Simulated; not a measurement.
# Rh2YSi2, PBE0: a self-consistent calculation at fixed positions

Program: an electronic-structure code (development build), plane waves with its own PAW datasets. The cell is strained, with displaced atoms. It was generated, and needn't be a real material.

## Input

Lengths are in Å, energies in eV and positions fractional. Keys for the starting density, mixing and convergence are left out.

```yaml
crystal:
  lattice:
    - [-0.121522, 3.979575, -0.017783]
    - [4.178076, -0.121522, -0.010015]
    - [2.0406, 1.950907, -5.134655]
  atoms:
    - { symbol: Rh, position: [0.681662, 0.177987, 0.498774] }
    - { symbol: Rh, position: [0.281728, 0.779133, 0.46973] }
    - { symbol: "Y", position: [0.895081, 0.91453, 0.054623] }
    - { symbol: Si, position: [0.363348, 0.40771, 0.229893] }
    - { symbol: Si, position: [0.604956, 0.64644, 0.748779] }
kpoints:
  mp_grid: { grid: [3, 3, 2], shift: [0, 0, 0] }
magnetization:
  spin_polarized: false
scf:
  occupations: { method: fermi_dirac }
hamiltonian:
  pseudopotentials: { kind: paw }
  xc: pbe0
basis:
  ecutwfc: 420
```

## Result

The hybrid ran on the mesh above. Its free energy and density were then corrected to a 5×5×4 mesh, by adding the change that a PBE run showed between the two meshes.

- Free energy: -17935.3380 eV per cell, -3587.0676 eV per atom (its zero depends on the PAW datasets)
- Valence electrons: 53
- k-points at the start of the run: 10
- Spin: not polarised

Electrons near each atom are the smooth valence density's integral over a sphere (radii in Å: Rh 1.40, Y 1.40, Si 1.40). The spheres may overlap, only waves up to 11 Å⁻¹ are summed, and the values aren't ionic charges.

| Atom | Electrons |
|---|---|
| Rh 1 | 16.79 |
| Rh 2 | 16.75 |
| Y 3 | 8.93 |
| Si 4 | 3.88 |
| Si 5 | 3.91 |

Long-wave Fourier components of the smooth valence density, as its integral over the cell times exp(-iG·r), in electrons:

| h k l | d, Å | Re | Im |
|---|---|---|---|
| 0 0 1 | 5.121 | -20.6 | -5.59 |
| 0 1 1 | 3.871 | -1.69 | 0.29 |
| 0 1 0 | 3.857 | 11.0 | 5.00 |
| 1 0 1 | 3.716 | 9.06 | 2.80 |
| 1 0 0 | 3.694 | -5.13 | 2.86 |
| 1 -1 0 | 2.967 | -14.2 | 1.70 |
| 1 1 1 | 2.796 | -11.4 | -2.45 |
| 0 1 2 | 2.649 | 7.67 | 0.17 |
| 0 1 -1 | 2.635 | -3.99 | 2.96 |
| 1 0 2 | 2.601 | 2.78 | -0.67 |
| 1 0 -1 | 2.578 | 10.4 | 3.72 |
| 1 -1 1 | 2.571 | 22.6 | 0.46 |
| 1 -1 -1 | 2.564 | 22.2 | -0.31 |
| 0 0 2 | 2.560 | 19.7 | 0.67 |

This state isn't known to be the ground state.
